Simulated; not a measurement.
# Er4As4Te4, a composed functional: a self-consistent calculation at fixed positions

Program: an electronic-structure code (development build), plane waves with its own PAW datasets. The cell is strained, with displaced atoms. It was generated, and needn't be a real material.

## Input

Lengths are in Å, energies in eV and positions fractional. Keys for the starting density, mixing and convergence are left out.

```yaml
crystal:
  lattice:
    - [7.109196, 0.047561, -0.076078]
    - [0.025594, 3.916905, -0.116286]
    - [-0.099648, -0.283047, 9.673414]
  atoms:
    - { symbol: Er, position: [0.23181, 0.257131, 0.347779] }
    - { symbol: Er, position: [0.271352, 0.767384, 0.842249] }
    - { symbol: Er, position: [0.728433, 0.245329, 0.156435] }
    - { symbol: Er, position: [0.76742, 0.749643, 0.653853] }
    - { symbol: As, position: [0.094922, 0.256538, 0.040597] }
    - { symbol: As, position: [0.402937, 0.756748, 0.539046] }
    - { symbol: As, position: [0.597835, 0.245078, 0.461626] }
    - { symbol: As, position: [0.89111, 0.758119, 0.963735] }
    - { symbol: Te, position: [0.089141, 0.239929, 0.647153] }
    - { symbol: Te, position: [0.422511, 0.754766, 0.146987] }
    - { symbol: Te, position: [0.58749, 0.255219, 0.857893] }
    - { symbol: Te, position: [0.914219, 0.754828, 0.366105] }
kpoints:
  mp_grid: { grid: [3, 5, 2], shift: [0.0, 0.5, 0.0] }
magnetization:
  spin_polarized: false
scf:
  occupations: { method: fermi_dirac, width: 0.079 }
  lower_state_search: "off"
hamiltonian:
  pseudopotentials: { kind: paw }
  xc: { exchange: { b88: 0.76, slater: 0.24 }, correlation: pbesol }
basis:
  ecutwfc: 420
```

## Result

- Free energy: -95404.2700 eV per cell, -7950.3558 eV per atom (its zero depends on the PAW datasets)
- Energy extrapolated to zero smearing: -95403.5010 eV per cell
- Valence electrons: 212
- k-points at the start of the run: 16
- Spin: not polarised

Electrons near each atom are the smooth valence density's integral over a sphere (radii in Å: Er 1.40, As 1.40, Te 1.40). The spheres may overlap, only waves up to 11 Å⁻¹ are summed, and the values aren't ionic charges.

| Atom | Electrons |
|---|---|
| Er 1 | 20.14 |
| Er 2 | 20.13 |
| Er 3 | 20.16 |
| Er 4 | 20.15 |
| As 5 | 14.13 |
| As 6 | 14.19 |
| As 7 | 14.18 |
| As 8 | 14.14 |
| Te 9 | 14.28 |
| Te 10 | 14.28 |
| Te 11 | 14.28 |
| Te 12 | 14.27 |

Long-wave Fourier components of the smooth valence density, as its integral over the cell times exp(-iG·r), in electrons:

| h k l | d, Å | Re | Im |
|---|---|---|---|
| 0 0 1 | 9.659 | -1.45 | 0.41 |
| 1 0 0 | 7.108 | -1.84 | 1.56 |
| 1 0 -1 | 5.781 | 6.40 | 0.99 |
| 1 0 1 | 5.670 | 7.84 | 1.99 |
| 0 0 2 | 4.830 | 6.51 | -0.12 |
| 1 0 -2 | 4.033 | -25.8 | 2.00 |
| 1 0 2 | 3.957 | 28.1 | 2.24 |
| 0 1 0 | 3.912 | 3.56 | -0.07 |
| 0 1 -1 | 3.702 | 30.9 | -2.68 |
| 2 0 0 | 3.554 | -27.6 | -0.57 |
| 0 1 1 | 3.554 | -29.8 | 0.74 |
| 1 1 0 | 3.445 | -1.37 | -1.40 |
| 1 -1 0 | 3.409 | 1.08 | 0.28 |
| 2 0 -1 | 3.357 | -5.70 | 1.32 |

This state isn't known to be the ground state.
